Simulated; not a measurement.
# Mo2O6Ca2, r2SCAN: a self-consistent calculation at fixed positions

Program: an electronic-structure code (development build), plane waves with its own PAW datasets. The cell is a known structure type with other elements put in, at an estimated volume. It was generated, and needn't be a real material.

## Input

Lengths are in Å, energies in eV and positions fractional. Keys for the starting density, mixing and convergence are left out.

```yaml
crystal:
  lattice:
    - [0.0, 4.01760947, 4.01760947]
    - [4.01760947, 0.0, 4.01760947]
    - [4.01760947, 4.01760947, 0.0]
  atoms:
    - { symbol: Mo, position: [0.0, 0.0, 0.0], spin: 2.0 }
    - { symbol: Mo, position: [0.5, 0.5, 0.5], spin: -2.0 }
    - { symbol: O, position: [0.75, 0.25, 0.25] }
    - { symbol: O, position: [0.25, 0.75, 0.75] }
    - { symbol: O, position: [0.25, 0.75, 0.25] }
    - { symbol: O, position: [0.75, 0.25, 0.75] }
    - { symbol: O, position: [0.25, 0.25, 0.75] }
    - { symbol: O, position: [0.75, 0.75, 0.25] }
    - { symbol: Ca, position: [0.25, 0.25, 0.25] }
    - { symbol: Ca, position: [0.75, 0.75, 0.75] }
kpoints:
  mp_grid: { grid: [4, 4, 4], shift: [0.0, 0.0, 0.0] }
magnetization:
  spin_polarized: true
scf:
  occupations: { method: fermi_dirac }
hamiltonian:
  pseudopotentials: { kind: paw }
  xc: r2scan
basis:
  ecutwfc: 500
```

## Result

- Free energy: -16999.4418 eV per cell, -1699.9442 eV per atom (its zero depends on the PAW datasets)
- Energy extrapolated to zero smearing: -16999.3750 eV per cell
- Valence electrons: 84
- k-points at the start of the run: 8
- Spin: collinear
- Total spin moment of the cell: about 0.0 μB

Electrons near each atom are the smooth valence density's integral over a sphere (radii in Å: Mo 1.40, O 0.95, Ca 1.40). The spheres may overlap, only waves up to 11 Å⁻¹ are summed, and the values aren't ionic charges. The spin moments are the program's own, from other spheres that don't overlap.

| Atom | Electrons | Spin moment, μB |
|---|---|---|
| Mo 1 | 13.19 | 0.71 |
| Mo 2 | 13.19 | -0.71 |
| O 3 | 5.75 | 0.00 |
| O 4 | 5.75 | 0.00 |
| O 5 | 5.75 | 0.00 |
| O 6 | 5.75 | 0.00 |
| O 7 | 5.75 | 0.00 |
| O 8 | 5.75 | 0.00 |
| Ca 9 | 8.24 | 0.00 |
| Ca 10 | 8.24 | 0.00 |

Long-wave Fourier components of the smooth valence density, as the integral over the cell of the density times exp(-iG·r), in electrons:

| h k l | d, Å | Re | Im |
|---|---|---|---|
| 0 1 1 | 4.018 | 16.1 | 0.00 |
| 1 0 1 | 4.018 | 16.1 | 0.00 |
| 1 1 0 | 4.018 | 16.1 | 0.00 |
| 0 1 -1 | 2.841 | 16.2 | 0.00 |
| 1 0 -1 | 2.841 | 16.2 | 0.00 |
| 1 1 2 | 2.841 | 16.2 | 0.00 |
| 1 2 1 | 2.841 | 16.2 | 0.00 |
| 1 -1 0 | 2.841 | 16.2 | 0.00 |
| 2 1 1 | 2.841 | 16.2 | 0.00 |
| 0 0 2 | 2.320 | -19.4 | 0.00 |
| 0 2 0 | 2.320 | -19.4 | 0.00 |
| 2 0 0 | 2.320 | -19.4 | 0.00 |
| 2 2 2 | 2.320 | -19.4 | 0.00 |
| 0 2 2 | 2.009 | 34.2 | 0.00 |

This state isn't known to be the ground state.
